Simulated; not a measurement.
# PrSb, PBE: a self-consistent calculation at fixed positions

Program: an electronic-structure code (development build), plane waves with its own PAW datasets. The cell is a known structure type with other elements put in, at an estimated volume. It was generated, and needn't be a real material.

## Input

Lengths are in Å, energies in eV and positions fractional. Keys for the starting density, mixing and convergence are left out.

```yaml
crystal:
  lattice:
    - [0.0, 3.16813, 3.16813]
    - [3.16813, 0.0, 3.16813]
    - [3.16813, 3.16813, 0.0]
  atoms:
    - { symbol: Pr, position: [0.0, 0.0, 0.0] }
    - { symbol: Sb, position: [0.5, 0.5, 0.5] }
kpoints:
  mp_grid: { grid: [5, 5, 5], shift: [0.0, 0.0, 0.0] }
magnetization:
  spin_polarized: false
scf:
  occupations: { method: fermi_dirac, width: 0.0116 }
  lower_state_search: "off"
hamiltonian:
  pseudopotentials: { kind: paw }
  xc: pbe
basis:
  ecutwfc: 420
```

## Result

- Free energy: -13420.4385 eV per cell, -6710.2193 eV per atom (its zero depends on the PAW datasets)
- Energy extrapolated to zero smearing: -13420.4354 eV per cell
- Valence electrons: 28
- k-points at the start of the run: 10
- Spin: not polarised

Electrons near each atom are the smooth valence density's integral over a sphere (radii in Å: Pr 1.40, Sb 1.40). The spheres may overlap, only waves up to 11 Å⁻¹ are summed, and the values aren't ionic charges.

| Atom | Electrons |
|---|---|
| Pr 1 | 10.38 |
| Sb 2 | 13.27 |

Long-wave Fourier components of the smooth valence density, as its integral over the cell times exp(-iG·r), in electrons:

| h k l | d, Å | Re | Im |
|---|---|---|---|
| 1 1 1 | 3.658 | -3.27 | 0.00 |
| 0 0 1 | 3.658 | -3.27 | 0.00 |
| 0 1 0 | 3.658 | -3.27 | 0.00 |
| 1 0 0 | 3.658 | -3.27 | 0.00 |
| 0 1 1 | 3.168 | 15.3 | 0.00 |
| 1 0 1 | 3.168 | 15.3 | 0.00 |
| 1 1 0 | 3.168 | 15.3 | 0.00 |
| 1 2 1 | 2.240 | 9.95 | 0.00 |
| 2 1 1 | 2.240 | 9.95 | 0.00 |
| 1 1 2 | 2.240 | 9.95 | 0.00 |
| 1 -1 0 | 2.240 | 9.95 | 0.00 |
| 0 1 -1 | 2.240 | 9.95 | 0.00 |
| 1 0 -1 | 2.240 | 9.95 | 0.00 |
| 0 2 1 | 1.911 | -3.34 | 0.00 |

This state isn't known to be the ground state.
